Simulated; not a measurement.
# Cu4N2, PBE with spin-orbit coupling: a self-consistent calculation at fixed positions

Program: an electronic-structure code (development build), plane waves with its own PAW datasets. The cell is a known structure type with other elements put in, at an estimated volume. It was generated, and needn't be a real material.

## Input

Lengths are in Å, energies in eV and positions fractional. Keys for the starting density, mixing and convergence are left out.

```yaml
crystal:
  lattice:
    - [0.0, 4.03062414, 0.0]
    - [4.03062414, 0.0, 0.0]
    - [2.01531207, 2.01531207, -3.83868918]
  atoms:
    - { symbol: Cu, position: [0.258, 0.258, 0.484], spin: 1, spin_axis: [0.0, 1.0, 0.0] }
    - { symbol: Cu, position: [0.008, 0.508, 0.984], spin: 1, spin_axis: [0.0, 1.0, 0.0] }
    - { symbol: Cu, position: [0.492, 0.992, 0.016], spin: 1, spin_axis: [0.0, 1.0, 0.0] }
    - { symbol: Cu, position: [0.742, 0.742, 0.516], spin: 1, spin_axis: [0.0, 1.0, 0.0] }
    - { symbol: "N", position: [0.0, 0.0, 0.0] }
    - { symbol: "N", position: [0.75, 0.25, 0.5] }
kpoints:
  mp_grid: { grid: [5, 5, 5], shift: [0.0, 0.0, 0.0] }
magnetization:
  noncollinear: true
  spin_orbit: true
scf:
  occupations: { method: fermi_dirac, width: 0.0326 }
hamiltonian:
  pseudopotentials: { kind: paw_fr }
  xc: pbe
basis:
  ecutwfc: 420
```

## Result

The moments were held by a constraint that the input above leaves out: spin_locking {"lock_directions": true}.

- Free energy: -27266.3702 eV per cell, -4544.3950 eV per atom (its zero depends on the PAW datasets)
- Energy extrapolated to zero smearing: -27266.3643 eV per cell
- Valence electrons: 86
- k-points at the start of the run: 27
- Spin: spinor wavefunctions, with every site's spin moment under 0.01 μB

Electrons near each atom are the smooth valence density's integral over a sphere (radii in Å: Cu 1.40, N 1.02). The spheres may overlap, only waves up to 11 Å⁻¹ are summed, and the values aren't ionic charges.

| Atom | Electrons |
|---|---|
| Cu 1 | 18.89 |
| Cu 2 | 18.89 |
| Cu 3 | 18.89 |
| Cu 4 | 18.89 |
| N 5 | 4.88 |
| N 6 | 4.88 |

Long-wave Fourier components of the smooth valence density, as its integral over the cell times exp(-iG·r), in electrons:

| h k l | d, Å | Re | Im |
|---|---|---|---|
| 0 1 0 | 3.569 | 2.21 | -2.21 |
| 0 1 1 | 3.569 | 2.21 | 2.21 |
| 1 0 0 | 3.569 | 2.21 | 2.21 |
| 1 0 1 | 3.569 | 2.21 | -2.21 |
| 1 1 0 | 2.288 | -44.7 | 0.00 |
| 1 1 2 | 2.288 | -44.7 | 0.00 |
| 1 -1 1 | 2.288 | -44.7 | 0.00 |
| 1 -1 -1 | 2.288 | -44.7 | 0.00 |
| 0 1 2 | 2.160 | 5.91 | -5.91 |
| 0 1 -1 | 2.160 | 5.91 | 5.91 |
| 1 0 2 | 2.160 | 5.91 | 5.91 |
| 1 0 -1 | 2.160 | 5.91 | -5.91 |
| 0 2 1 | 2.015 | 49.9 | 0.00 |
| 2 0 1 | 2.015 | 49.9 | 0.00 |
